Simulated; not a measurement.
# Re2Ti2, PBE: a self-consistent calculation at fixed positions

Program: an electronic-structure code (development build), plane waves with its own PAW datasets. The cell is strained, with displaced atoms. It was generated, and needn't be a real material.

## Input

Lengths are in Å, energies in eV and positions fractional. Keys for the starting density, mixing and convergence are left out.

```yaml
crystal:
  lattice:
    - [6.409657, 0.02848, 0.01056]
    - [0.01424, 3.082246, -0.020951]
    - [0.00528, -0.020951, 3.051821]
  atoms:
    - { symbol: Re, position: [0.004798, 0.070902, 0.983196] }
    - { symbol: Re, position: [0.483786, 0.997779, 0.023715] }
    - { symbol: Ti, position: [0.267806, 0.474064, 0.483262] }
    - { symbol: Ti, position: [0.76135, 0.501013, 0.52441] }
kpoints:
  mp_grid: { grid: [3, 6, 6], shift: [0.5, 0.0, 0.5] }
magnetization:
  spin_polarized: false
scf:
  occupations: { method: fermi_dirac }
  lower_state_search: "off"
hamiltonian:
  pseudopotentials: { kind: paw }
  xc: pbe
basis:
  ecutwfc: 420
```

## Result

- Free energy: -26736.3218 eV per cell, -6684.0804 eV per atom (its zero depends on the PAW datasets)
- Energy extrapolated to zero smearing: -26736.2593 eV per cell
- Valence electrons: 54
- k-points at the start of the run: 54
- Spin: not polarised

Electrons near each atom are the smooth valence density's integral over a sphere (radii in Å: Re 1.40, Ti 1.40). The spheres may overlap, only waves up to 11 Å⁻¹ are summed, and the values aren't ionic charges.

| Atom | Electrons |
|---|---|
| Re 1 | 13.79 |
| Re 2 | 13.84 |
| Ti 3 | 11.58 |
| Ti 4 | 11.30 |

Long-wave Fourier components of the smooth valence density, as its integral over the cell times exp(-iG·r), in electrons:

| h k l | d, Å | Re | Im |
|---|---|---|---|
| 1 0 0 | 6.409 | -0.37 | -1.69 |
| 2 0 0 | 3.205 | 2.29 | 4.13 |
| 0 1 0 | 3.082 | 1.23 | -4.76 |
| 0 0 1 | 3.052 | 1.93 | -0.02 |
| 1 1 0 | 2.787 | -1.70 | -4.34 |
| 1 -1 0 | 2.768 | 0.80 | 2.16 |
| 1 0 1 | 2.759 | -1.50 | 1.13 |
| 1 0 -1 | 2.752 | 2.21 | -3.00 |
| 2 1 0 | 2.232 | 21.1 | -2.61 |
| 2 0 1 | 2.214 | 21.4 | -1.68 |
| 2 -1 0 | 2.211 | 20.7 | 0.27 |
| 2 0 -1 | 2.206 | 20.9 | -0.72 |
| 0 1 -1 | 2.183 | 20.3 | -0.83 |
| 0 1 1 | 2.154 | 20.2 | -1.86 |

This state isn't known to be the ground state.
